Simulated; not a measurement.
# Sr2RhAg4, r2SCAN: a self-consistent calculation at fixed positions

Program: an electronic-structure code (development build), plane waves with its own PAW datasets. The cell is a known structure type with other elements put in, at an estimated volume. It was generated, and needn't be a real material.

## Input

Lengths are in Å, energies in eV and positions fractional. Keys for the starting density, mixing and convergence are left out.

```yaml
crystal:
  lattice:
    - [0.0, 4.463608, 0.0]
    - [4.463608, 0.0, 0.0]
    - [2.231804, 2.231804, -7.32327]
  atoms:
    - { symbol: Sr, position: [0.3538, 0.3538, 0.2924] }
    - { symbol: Sr, position: [0.6462, 0.6462, 0.7076] }
    - { symbol: Rh, position: [0.0, 0.0, 0.0] }
    - { symbol: Ag, position: [0.5, 0.0, 0.0] }
    - { symbol: Ag, position: [0.0, 0.5, 0.0] }
    - { symbol: Ag, position: [0.163, 0.163, 0.674] }
    - { symbol: Ag, position: [0.837, 0.837, 0.326] }
kpoints:
  mp_grid: { grid: [4, 4, 3], shift: [0.5, 0.5, 0.0] }
magnetization:
  spin_polarized: false
scf:
  occupations: { method: fermi_dirac }
  lower_state_search: "off"
hamiltonian:
  pseudopotentials: { kind: paw }
  xc: r2scan
basis:
  ecutwfc: 500
```

## Result

- Free energy: -43936.1545 eV per cell, -6276.5935 eV per atom (its zero depends on the PAW datasets)
- Energy extrapolated to zero smearing: -43936.1263 eV per cell
- Valence electrons: 113
- k-points at the start of the run: 16
- Spin: not polarised

Electrons near each atom are the smooth valence density's integral over a sphere (radii in Å: Sr 1.40, Rh 1.40, Ag 1.40). The spheres may overlap, only waves up to 11 Å⁻¹ are summed, and the values aren't ionic charges.

| Atom | Electrons |
|---|---|
| Sr 1 | 8.12 |
| Sr 2 | 8.12 |
| Rh 3 | 17.47 |
| Ag 4 | 18.76 |
| Ag 5 | 18.76 |
| Ag 6 | 18.30 |
| Ag 7 | 18.30 |

Long-wave Fourier components of the smooth valence density, as its integral over the cell times exp(-iG·r), in electrons:

| h k l | d, Å | Re | Im |
|---|---|---|---|
| 0 0 1 | 7.323 | 30.3 | 0.00 |
| 0 1 0 | 4.270 | 21.6 | 0.00 |
| 0 1 1 | 4.270 | 21.6 | 0.00 |
| 1 0 0 | 4.270 | 21.6 | 0.00 |
| 1 0 1 | 4.270 | 21.6 | 0.00 |
| 0 0 2 | 3.662 | 14.9 | 0.00 |
| 0 1 2 | 3.294 | -5.85 | 0.00 |
| 0 1 -1 | 3.294 | -5.85 | 0.00 |
| 1 0 2 | 3.294 | -5.85 | 0.00 |
| 1 0 -1 | 3.294 | -5.85 | 0.00 |
| 1 1 1 | 3.156 | 21.0 | 0.00 |
| 1 -1 0 | 3.156 | 21.0 | 0.00 |
| 1 1 0 | 2.898 | -27.9 | 0.00 |
| 1 1 2 | 2.898 | -27.9 | 0.00 |

This state isn't known to be the ground state.
